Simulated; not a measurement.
# Y3Ag3Mg3, ωPBEh: a self-consistent calculation at fixed positions

Program: an electronic-structure code (development build), plane waves with its own PAW datasets. The cell is strained, with displaced atoms. It was generated, and needn't be a real material.

## Input

Lengths are in Å, energies in eV and positions fractional. Keys for the starting density, mixing and convergence are left out.

```yaml
crystal:
  lattice:
    - [3.883804, 6.772504, 0.007725]
    - [-3.799091, 6.723595, -0.029487]
    - [0.0201, -0.006786, 4.127461]
  atoms:
    - { symbol: "Y", position: [0.58458, 0.400619, 0.559703] }
    - { symbol: "Y", position: [0.381554, 0.022708, 0.500487] }
    - { symbol: "Y", position: [0.993664, 0.60963, 0.472957] }
    - { symbol: Ag, position: [0.325969, 0.297331, 0.998775] }
    - { symbol: Ag, position: [0.663229, 0.692737, 0.023052] }
    - { symbol: Ag, position: [0.996482, 0.996742, 0.498607] }
    - { symbol: Mg, position: [0.261186, 0.717917, 0.025649] }
    - { symbol: Mg, position: [0.719247, 0.974427, 0.048908] }
    - { symbol: Mg, position: [0.978492, 0.272186, 0.984275] }
kpoints:
  mp_grid: { grid: [2, 2, 3], shift: [0, 0, 0] }
magnetization:
  spin_polarized: false
scf:
  occupations: { method: gaussian, width: 0.1197 }
hamiltonian:
  pseudopotentials: { kind: paw }
  xc: wpbeh
basis:
  ecutwfc: 420
```

## Result

The hybrid ran on the mesh above. Its free energy and density were then corrected to a 3×3×4 mesh, by adding the change that a PBE run showed between the two meshes.

- Free energy: -40098.9833 eV per cell, -4455.4426 eV per atom (its zero depends on the PAW datasets)
- Valence electrons: 120
- k-points at the start of the run: 8
- Spin: not polarised

Electrons near each atom are the smooth valence density's integral over a sphere (radii in Å: Y 1.40, Ag 1.40, Mg 1.40). The spheres may overlap, only waves up to 11 Å⁻¹ are summed, and the values aren't ionic charges.

| Atom | Electrons |
|---|---|
| Y 1 | 8.70 |
| Y 2 | 8.79 |
| Y 3 | 8.76 |
| Ag 4 | 18.25 |
| Ag 5 | 18.22 |
| Ag 6 | 18.15 |
| Mg 7 | 8.95 |
| Mg 8 | 9.13 |
| Mg 9 | 8.96 |

Long-wave Fourier components of the smooth valence density, as its integral over the cell times exp(-iG·r), in electrons:

| h k l | d, Å | Re | Im |
|---|---|---|---|
| 1 1 0 | 6.748 | -5.72 | 1.09 |
| 1 0 0 | 6.713 | 1.56 | -0.31 |
| 0 1 0 | 6.640 | 6.68 | 0.55 |
| 0 0 1 | 4.127 | 18.2 | -3.76 |
| 2 1 0 | 3.904 | 28.2 | -2.91 |
| 1 2 0 | 3.861 | 17.9 | 5.27 |
| 1 -1 0 | 3.841 | 27.2 | 2.14 |
| 1 0 1 | 3.527 | -17.0 | -0.01 |
| 1 1 -1 | 3.526 | -25.4 | -5.88 |
| 0 1 -1 | 3.521 | -21.5 | 3.28 |
| 1 1 1 | 3.516 | -21.7 | 1.47 |
| 1 0 -1 | 3.505 | -20.4 | 1.60 |
| 0 1 1 | 3.490 | -8.88 | -1.88 |
| 2 2 0 | 3.374 | 14.2 | -1.18 |

This state isn't known to be the ground state.
